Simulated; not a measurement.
# Nd4Pd4P4, r2SCAN: a self-consistent calculation at fixed positions

Program: an electronic-structure code (development build), plane waves with its own PAW datasets. The cell is a slab in vacuum. It was generated, and needn't be a real material.

## Input

Lengths are in Å, energies in eV and positions fractional. Keys for the starting density, mixing and convergence are left out.

```yaml
crystal:
  lattice:
    - [7.907819, 0.0, 0.0]
    - [0.01986, -4.237431, 0.0]
    - [0.0, 0.0, 23.27568975]
  atoms:
    - { symbol: Nd, position: [0.488648, 0.266146, 0.41795442] }
    - { symbol: Nd, position: [0.452164, 0.720112, 0.58043338] }
    - { symbol: Nd, position: [0.972693, 0.253234, 0.42716506] }
    - { symbol: Nd, position: [0.994655, 0.737141, 0.58048357] }
    - { symbol: Pd, position: [0.738092, 0.727947, 0.37049656] }
    - { symbol: Pd, position: [0.735505, 0.219463, 0.52256845] }
    - { symbol: Pd, position: [0.243925, 0.726153, 0.48000755] }
    - { symbol: Pd, position: [0.228627, 0.246276, 0.63222798] }
    - { symbol: P, position: [0.735968, 0.709338, 0.47604996] }
    - { symbol: P, position: [0.727057, 0.221184, 0.63481211] }
    - { symbol: P, position: [0.249793, 0.724785, 0.36518789] }
    - { symbol: P, position: [0.232276, 0.208614, 0.52457268] }
kpoints:
  mp_grid: { grid: [3, 4, 1], shift: [0.0, 0.0, 0.0] }
magnetization:
  spin_polarized: false
scf:
  occupations: { method: fermi_dirac }
hamiltonian:
  pseudopotentials: { kind: paw }
  xc: r2scan
efield:
  axis: 3
  dipole_correction: true
basis:
  ecutwfc: 500
```

## Result

- Free energy: -60357.5365 eV per cell, -5029.7947 eV per atom (its zero depends on the PAW datasets)
- Energy extrapolated to zero smearing: -60356.7615 eV per cell
- Valence electrons: 148
- k-points at the start of the run: 7
- Spin: not polarised

Electrons near each atom are the smooth valence density's integral over a sphere (radii in Å: Nd 1.40, Pd 1.40, P 1.39). The spheres may overlap, only waves up to 11 Å⁻¹ are summed, and the values aren't ionic charges.

| Atom | Electrons |
|---|---|
| Nd 1 | 11.44 |
| Nd 2 | 11.47 |
| Nd 3 | 11.46 |
| Nd 4 | 11.45 |
| Pd 5 | 17.24 |
| Pd 6 | 17.51 |
| Pd 7 | 17.57 |
| Pd 8 | 17.26 |
| P 9 | 4.79 |
| P 10 | 4.17 |
| P 11 | 4.20 |
| P 12 | 4.84 |

Long-wave Fourier components of the smooth valence density, as its integral over the cell times exp(-iG·r), in electrons:

| h k l | d, Å | Re | Im |
|---|---|---|---|
| 0 0 1 | 23.276 | -124 | 0.98 |
| 0 0 2 | 11.638 | 67.5 | -1.11 |
| 1 0 0 | 7.908 | -0.03 | -1.98 |
| 0 0 3 | 7.759 | -9.41 | 0.33 |
| 1 0 1 | 7.487 | 16.3 | 4.33 |
| 1 0 -1 | 7.487 | -16.5 | -1.33 |
| 1 0 2 | 6.541 | -20.7 | -4.21 |
| 1 0 -2 | 6.541 | 21.7 | 3.30 |
| 0 0 4 | 5.819 | -22.8 | 0.67 |
| 1 0 3 | 5.538 | 9.46 | 1.77 |
| 1 0 -3 | 5.538 | -11.2 | -2.42 |
| 1 0 4 | 4.687 | 11.4 | 1.57 |
| 1 0 -4 | 4.687 | -9.36 | -0.92 |
| 0 0 5 | 4.655 | 22.5 | -1.04 |

This state isn't known to be the ground state.
